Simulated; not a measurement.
# Ga4Pt4Mn4, PBE: a self-consistent calculation at fixed positions

Program: an electronic-structure code (development build), plane waves with its own PAW datasets. The cell is strained, with displaced atoms. It was generated, and needn't be a real material.

## Input

Lengths are in Å, energies in eV and positions fractional. Keys for the starting density, mixing and convergence are left out.

```yaml
crystal:
  lattice:
    - [6.505161, 3.860004, 0.079612]
    - [-2.160207, 3.845835, 0.06119]
    - [0.011867, 0.097881, 5.511933]
  atoms:
    - { symbol: Ga, position: [0.164561, 0.511983, 0.738132] }
    - { symbol: Ga, position: [0.666195, 0.003298, 0.742849] }
    - { symbol: Ga, position: [0.329544, 0.009495, 0.242943] }
    - { symbol: Ga, position: [0.832863, 0.507436, 0.243268] }
    - { symbol: Pt, position: [0.169538, 0.498437, 0.257317] }
    - { symbol: Pt, position: [0.666171, 0.992258, 0.248754] }
    - { symbol: Pt, position: [0.331935, 0.997397, 0.749771] }
    - { symbol: Pt, position: [0.83492, 0.500833, 0.752481] }
    - { symbol: Mn, position: [0.000895, 0.002832, 0.001249] }
    - { symbol: Mn, position: [0.501299, 0.49589, 0.004407] }
    - { symbol: Mn, position: [0.999713, 0.9971, 0.507104] }
    - { symbol: Mn, position: [0.499039, 0.50669, 0.49916] }
kpoints:
  mp_grid: { grid: [3, 4, 3], shift: [0.5, 0.0, 0.5] }
magnetization:
  spin_polarized: false
scf:
  occupations: { method: fermi_dirac }
  lower_state_search: "off"
hamiltonian:
  pseudopotentials: { kind: paw }
  xc: pbe
basis:
  ecutwfc: 420
```

## Result

- Free energy: -80819.8269 eV per cell, -6734.9856 eV per atom (its zero depends on the PAW datasets)
- Energy extrapolated to zero smearing: -80819.3913 eV per cell
- Valence electrons: 184
- k-points at the start of the run: 19
- Spin: not polarised

Electrons near each atom are the smooth valence density's integral over a sphere (radii in Å: Ga 1.40, Pt 1.40, Mn 1.40). The spheres may overlap, only waves up to 11 Å⁻¹ are summed, and the values aren't ionic charges.

| Atom | Electrons |
|---|---|
| Ga 1 | 12.32 |
| Ga 2 | 12.28 |
| Ga 3 | 12.32 |
| Ga 4 | 12.29 |
| Pt 5 | 17.06 |
| Pt 6 | 17.04 |
| Pt 7 | 17.04 |
| Pt 8 | 17.06 |
| Mn 9 | 14.23 |
| Mn 10 | 14.23 |
| Mn 11 | 14.25 |
| Mn 12 | 14.24 |

Long-wave Fourier components of the smooth valence density, as the integral over the cell of the density times exp(-iG·r), in electrons:

| h k l | d, Å | Re | Im |
|---|---|---|---|
| 1 0 0 | 7.561 | 0.29 | -0.41 |
| 0 0 1 | 5.509 | -0.74 | 0.04 |
| 1 0 1 | 4.497 | -0.59 | 2.48 |
| 1 0 -1 | 4.409 | -0.22 | -0.06 |
| 0 1 0 | 4.409 | 0.02 | 1.51 |
| 1 1 0 | 3.848 | 0.34 | 0.19 |
| 2 0 0 | 3.780 | 0.30 | -0.37 |
| 1 -1 0 | 3.770 | 1.70 | -0.58 |
| 0 1 1 | 3.490 | 0.30 | -0.37 |
| 0 1 -1 | 3.396 | 1.22 | -2.04 |
| 1 1 1 | 3.207 | 7.39 | -0.23 |
| 2 0 1 | 3.148 | -6.72 | 2.77 |
| 1 -1 -1 | 3.131 | -6.87 | 0.05 |
| 1 1 -1 | 3.104 | -6.41 | -3.92 |

This state isn't known to be the ground state. Spin polarisation was switched off, and a magnetic state may lie much lower.
